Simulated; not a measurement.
# Fe2Cu2N7, r2SCAN: a self-consistent calculation at fixed positions

Program: an electronic-structure code (development build), plane waves with its own PAW datasets. The cell is a known structure type with other elements put in, at an estimated volume. It was generated, and needn't be a real material.

## Input

Lengths are in Å, energies in eV and positions fractional. Keys for the starting density, mixing and convergence are left out.

```yaml
crystal:
  lattice:
    - [3.40130958, 4.4137556, 0.0]
    - [3.40130958, -4.4137556, 0.0]
    - [1.18225277, 0.0, -4.88683034]
  atoms:
    - { symbol: Fe, position: [0.311, 0.689, 0.5] }
    - { symbol: Fe, position: [0.689, 0.311, 0.5] }
    - { symbol: Cu, position: [0.239, 0.239, 0.097] }
    - { symbol: Cu, position: [0.761, 0.761, 0.903] }
    - { symbol: "N", position: [0.0, 0.0, 0.0] }
    - { symbol: "N", position: [0.41, 0.41, 0.781] }
    - { symbol: "N", position: [0.59, 0.59, 0.219] }
    - { symbol: "N", position: [0.392, 0.07, 0.286] }
    - { symbol: "N", position: [0.93, 0.608, 0.714] }
    - { symbol: "N", position: [0.608, 0.93, 0.714] }
    - { symbol: "N", position: [0.07, 0.392, 0.286] }
kpoints:
  mp_grid: { grid: [4, 4, 4], shift: [0.5, 0.5, 0.5] }
magnetization:
  spin_polarized: false
scf:
  occupations: { method: fermi_dirac, width: 0.1238 }
  lower_state_search: "off"
hamiltonian:
  pseudopotentials: { kind: paw }
  xc: r2scan
basis:
  ecutwfc: 500
```

## Result

- Free energy: -24903.7396 eV per cell, -2263.9763 eV per atom (its zero depends on the PAW datasets)
- Energy extrapolated to zero smearing: -24903.3954 eV per cell
- Valence electrons: 105
- k-points at the start of the run: 20
- Spin: not polarised

Electrons near each atom are the smooth valence density's integral over a sphere (radii in Å: Fe 1.40, Cu 1.40, N 1.02). The spheres may overlap, only waves up to 11 Å⁻¹ are summed, and the values aren't ionic charges.

| Atom | Electrons |
|---|---|
| Fe 1 | 15.30 |
| Fe 2 | 15.30 |
| Cu 3 | 20.64 |
| Cu 4 | 20.64 |
| N 5 | 4.59 |
| N 6 | 4.65 |
| N 7 | 4.65 |
| N 8 | 4.64 |
| N 9 | 4.64 |
| N 10 | 4.64 |
| N 11 | 4.64 |

Long-wave Fourier components of the smooth valence density, as its integral over the cell times exp(-iG·r), in electrons:

| h k l | d, Å | Re | Im |
|---|---|---|---|
| 0 1 0 | 5.292 | -10.0 | 0.00 |
| 1 0 0 | 5.292 | -10.0 | 0.00 |
| 0 0 1 | 4.887 | 2.17 | 0.00 |
| 1 -1 0 | 4.414 | 18.7 | 0.00 |
| 0 1 1 | 3.983 | -8.26 | 0.00 |
| 1 0 1 | 3.983 | -8.26 | 0.00 |
| 1 1 0 | 3.306 | -13.0 | 0.00 |
| 0 1 -1 | 3.295 | 33.2 | 0.00 |
| 1 0 -1 | 3.295 | 33.2 | 0.00 |
| 1 -1 1 | 3.276 | 47.6 | 0.00 |
| 1 -1 -1 | 3.276 | 47.6 | 0.00 |
| 1 1 1 | 3.097 | -51.1 | 0.00 |
| 1 -2 0 | 2.688 | 17.7 | 0.00 |
| 2 -1 0 | 2.688 | 17.7 | 0.00 |

This state isn't known to be the ground state.
